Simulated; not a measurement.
# O8Fe4Mn2, PBE +U: a self-consistent calculation at fixed positions

Program: an electronic-structure code (development build), plane waves with its own PAW datasets. The cell is strained, with displaced atoms. It was generated, and needn't be a real material.

## Input

Lengths are in Å, energies in eV and positions fractional. Keys for the starting density, mixing and convergence are left out.

```yaml
crystal:
  lattice:
    - [-0.006963, 4.238724, 4.255333]
    - [4.283403, -0.011459, 4.259829]
    - [4.281319, 4.241136, -0.009375]
  atoms:
    - { symbol: O, position: [0.260276, 0.283875, 0.266478] }
    - { symbol: O, position: [0.32099, 0.740566, 0.717356] }
    - { symbol: O, position: [0.260861, 0.282357, 0.752811] }
    - { symbol: O, position: [0.731557, 0.290621, 0.731188] }
    - { symbol: O, position: [0.724911, 0.265892, 0.257811] }
    - { symbol: O, position: [0.711123, 0.763019, 0.77678] }
    - { symbol: O, position: [0.312296, 0.691061, 0.216963] }
    - { symbol: O, position: [0.758793, 0.750958, 0.283244] }
    - { symbol: Fe, position: [0.46361, 0.488518, 0.531107] }
    - { symbol: Fe, position: [0.991502, 0.486475, 0.511018] }
    - { symbol: Fe, position: [0.520903, 0.494047, 0.984744] }
    - { symbol: Fe, position: [0.535286, 0.000123, 0.463864] }
    - { symbol: Mn, position: [0.11305, 0.127856, 0.135297] }
    - { symbol: Mn, position: [0.885487, 0.879089, 0.875213] }
kpoints:
  mp_grid: { grid: [4, 4, 4], shift: [0.5, 0.0, 0.5] }
magnetization:
  spin_polarized: true
scf:
  occupations: { method: fermi_dirac }
hamiltonian:
  pseudopotentials: { kind: paw }
  xc: pbe
  hubbard:
    projectors: all-electron-ortho-atomic
    sites: [{ species: Fe, l: d, u_eff: 5.66 }]
basis:
  ecutwfc: 420
```

## Result

- Free energy: -30246.7897 eV per cell, -2160.4850 eV per atom (its zero depends on the PAW datasets)
- Energy extrapolated to zero smearing: -30246.7228 eV per cell
- Valence electrons: 142
- k-points at the start of the run: 32
- Spin: collinear
- Total spin moment of the cell: about 2.0 μB

Electrons near each atom are the smooth valence density's integral over a sphere (radii in Å: O 0.95, Fe 1.40, Mn 1.40). The spheres may overlap, only waves up to 11 Å⁻¹ are summed, and the values aren't ionic charges. The spin moments are the program's own, from other spheres that don't overlap.

| Atom | Electrons | Spin moment, μB |
|---|---|---|
| O 1 | 5.73 | 0.15 |
| O 2 | 5.76 | 0.21 |
| O 3 | 5.79 | 0.12 |
| O 4 | 5.78 | 0.10 |
| O 5 | 5.77 | 0.16 |
| O 6 | 5.70 | 0.14 |
| O 7 | 5.72 | 0.19 |
| O 8 | 5.76 | 0.12 |
| Fe 9 | 16.18 | 3.60 |
| Fe 10 | 15.81 | -3.21 |
| Fe 11 | 16.22 | 3.75 |
| Fe 12 | 15.85 | 3.72 |
| Mn 13 | 14.51 | -3.42 |
| Mn 14 | 14.43 | -3.46 |

Long-wave Fourier components of the smooth valence density, as the integral over the cell of the density times exp(-iG·r), in electrons:

| h k l | d, Å | Re | Im |
|---|---|---|---|
| 0 1 0 | 4.931 | -15.3 | -2.96 |
| 0 0 1 | 4.928 | -11.0 | 1.27 |
| 1 0 0 | 4.924 | -14.9 | 3.18 |
| 1 1 1 | 4.913 | 14.3 | 0.09 |
| 0 1 1 | 4.286 | -0.67 | -3.76 |
| 1 1 0 | 4.262 | 1.48 | 3.46 |
| 1 0 1 | 4.246 | 0.66 | -1.18 |
| 1 0 -1 | 3.024 | 18.6 | 2.44 |
| 1 2 1 | 3.020 | -21.6 | 3.93 |
| 1 -1 0 | 3.019 | 22.3 | 8.28 |
| 1 1 2 | 3.013 | -21.5 | -9.29 |
| 0 1 -1 | 3.013 | 21.0 | 7.98 |
| 2 1 1 | 3.003 | -21.5 | 10.5 |
| 1 -1 -1 | 2.583 | 32.0 | -8.31 |

This state isn't known to be the ground state.
